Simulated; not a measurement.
# Rh3YbGa, HSE06: a self-consistent calculation at fixed positions

Program: an electronic-structure code (development build), plane waves with its own PAW datasets. The cell is a known structure type with other elements put in, at an estimated volume. It was generated, and needn't be a real material.

## Input

Lengths are in Å, energies in eV and positions fractional. Keys for the starting density, mixing and convergence are left out.

```yaml
crystal:
  lattice:
    - [4.20529515, 0.0, 0.0]
    - [0.0, 4.20529515, 0.0]
    - [0.0, 0.0, 4.20529515]
  atoms:
    - { symbol: Rh, position: [0.0, 0.5, 0.5], spin: 1.0 }
    - { symbol: Rh, position: [0.5, 0.0, 0.5], spin: -1.0 }
    - { symbol: Rh, position: [0.5, 0.5, 0.0], spin: 1.0 }
    - { symbol: Yb, position: [0.0, 0.0, 0.0], spin: -1.0 }
    - { symbol: Ga, position: [0.5, 0.5, 0.5] }
kpoints:
  mp_grid: { grid: [4, 4, 4], shift: [0, 0, 0] }
magnetization:
  spin_polarized: true
scf:
  occupations: { method: fermi_dirac, width: 0.142 }
hamiltonian:
  pseudopotentials: { kind: paw }
  xc: hse06
basis:
  ecutwfc: 420
```

## Result

- Free energy: -36790.3857 eV per cell, -7358.0771 eV per atom (its zero depends on the PAW datasets)
- Energy extrapolated to zero smearing: -36790.3276 eV per cell
- Valence electrons: 88
- k-points at the start of the run: 18
- Spin: collinear
- Total spin moment of the cell: about -0.4 μB

Electrons near each atom are the smooth valence density's integral over a sphere (radii in Å: Rh 1.40, Yb 1.40, Ga 1.40). The spheres may overlap, only waves up to 11 Å⁻¹ are summed, and the values aren't ionic charges. The spin moments are the program's own, from other spheres that don't overlap.

| Atom | Electrons | Spin moment, μB |
|---|---|---|
| Rh 1 | 16.83 | 0.24 |
| Rh 2 | 16.83 | 0.24 |
| Rh 3 | 16.83 | 0.24 |
| Yb 4 | 21.93 | -1.04 |
| Ga 5 | 15.17 | -0.01 |

Long-wave Fourier components of the smooth valence density, as its integral over the cell times exp(-iG·r), in electrons:

| h k l | d, Å | Re | Im |
|---|---|---|---|
| 0 0 1 | 4.205 | -4.79 | 0.00 |
| 0 1 0 | 4.205 | -4.79 | 0.00 |
| 1 0 0 | 4.205 | -4.79 | 0.00 |
| 0 1 1 | 2.974 | 14.5 | 0.00 |
| 0 1 -1 | 2.974 | 14.5 | 0.00 |
| 1 0 1 | 2.974 | 14.5 | 0.00 |
| 1 0 -1 | 2.974 | 14.5 | 0.00 |
| 1 1 0 | 2.974 | 14.5 | 0.00 |
| 1 -1 0 | 2.974 | 14.5 | 0.00 |
| 1 1 1 | 2.428 | 32.1 | 0.00 |
| 1 1 -1 | 2.428 | 32.1 | 0.00 |
| 1 -1 1 | 2.428 | 32.1 | 0.00 |
| 1 -1 -1 | 2.428 | 32.1 | 0.00 |
| 0 0 2 | 2.103 | 41.1 | 0.00 |

This state isn't known to be the ground state.
